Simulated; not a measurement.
# Tm8As6, r2SCAN: a self-consistent calculation at fixed positions

Program: an electronic-structure code (development build), plane waves with its own PAW datasets. The cell is a slab in vacuum. It was generated, and needn't be a real material.

## Input

Lengths are in Å, energies in eV and positions fractional. Keys for the starting density, mixing and convergence are left out.

```yaml
crystal:
  lattice:
    - [12.364861, 0.0, 0.0]
    - [0.09811, 7.458934, 0.0]
    - [0.0, 0.0, 20.31602168]
  atoms:
    - { symbol: Tm, position: [0.907307, 0.469632, 0.42955711] }
    - { symbol: Tm, position: [0.91514, 0.948948, 0.43390977] }
    - { symbol: Tm, position: [0.194147, 0.436457, 0.581611] }
    - { symbol: Tm, position: [0.482177, 0.780755, 0.418389] }
    - { symbol: Tm, position: [0.607863, 0.44901, 0.4859531] }
    - { symbol: Tm, position: [0.219462, 0.899876, 0.51327748] }
    - { symbol: Tm, position: [0.677122, 0.938667, 0.56907283] }
    - { symbol: Tm, position: [0.858499, 0.590756, 0.58115141] }
    - { symbol: As, position: [0.362759, 0.558927, 0.51126953] }
    - { symbol: As, position: [0.790747, 0.226693, 0.51373152] }
    - { symbol: As, position: [0.105358, 0.237415, 0.44247008] }
    - { symbol: As, position: [0.713142, 0.733856, 0.45589573] }
    - { symbol: As, position: [0.478224, 0.054089, 0.51108411] }
    - { symbol: As, position: [0.021213, 0.722759, 0.54230789] }
kpoints:
  mp_grid: { grid: [2, 3, 1], shift: [0.0, 0.5, 0.0] }
magnetization:
  spin_polarized: false
scf:
  occupations: { method: fermi_dirac }
hamiltonian:
  pseudopotentials: { kind: paw }
  xc: r2scan
efield:
  axis: 3
  dipole_correction: true
basis:
  ecutwfc: 500
```

## Result

- Free energy: -132567.8994 eV per cell, -9469.1357 eV per atom (its zero depends on the PAW datasets)
- Energy extrapolated to zero smearing: -132566.6421 eV per cell
- Valence electrons: 274
- k-points at the start of the run: 4
- Spin: not polarised

Electrons near each atom are the smooth valence density's integral over a sphere (radii in Å: Tm 1.40, As 1.40). The spheres may overlap, only waves up to 11 Å⁻¹ are summed, and the values aren't ionic charges.

| Atom | Electrons |
|---|---|
| Tm 1 | 20.81 |
| Tm 2 | 20.77 |
| Tm 3 | 20.82 |
| Tm 4 | 20.87 |
| Tm 5 | 20.89 |
| Tm 6 | 20.72 |
| Tm 7 | 20.85 |
| Tm 8 | 21.01 |
| As 9 | 14.03 |
| As 10 | 14.13 |
| As 11 | 13.85 |
| As 12 | 14.27 |
| As 13 | 13.94 |
| As 14 | 14.29 |

Long-wave Fourier components of the smooth valence density, as its integral over the cell times exp(-iG·r), in electrons:

| h k l | d, Å | Re | Im |
|---|---|---|---|
| 0 0 1 | 20.316 | -254 | -0.43 |
| 1 0 0 | 12.364 | 16.8 | 33.8 |
| 1 0 1 | 10.562 | -7.40 | -27.8 |
| 1 0 -1 | 10.562 | -18.9 | -33.1 |
| 0 0 2 | 10.158 | 200 | 1.29 |
| 1 0 2 | 7.849 | -7.66 | 17.7 |
| 1 0 -2 | 7.849 | 14.3 | 24.9 |
| 0 1 0 | 7.459 | -17.7 | 40.5 |
| 0 1 1 | 7.002 | 15.5 | -44.4 |
| 0 1 -1 | 7.002 | 14.2 | -27.9 |
| 0 0 3 | 6.772 | -127 | -2.58 |
| 1 1 0 | 6.424 | -26.2 | -12.7 |
| 1 -1 0 | 6.350 | -6.75 | 11.7 |
| 2 0 0 | 6.182 | -5.42 | 5.11 |

This state isn't known to be the ground state.
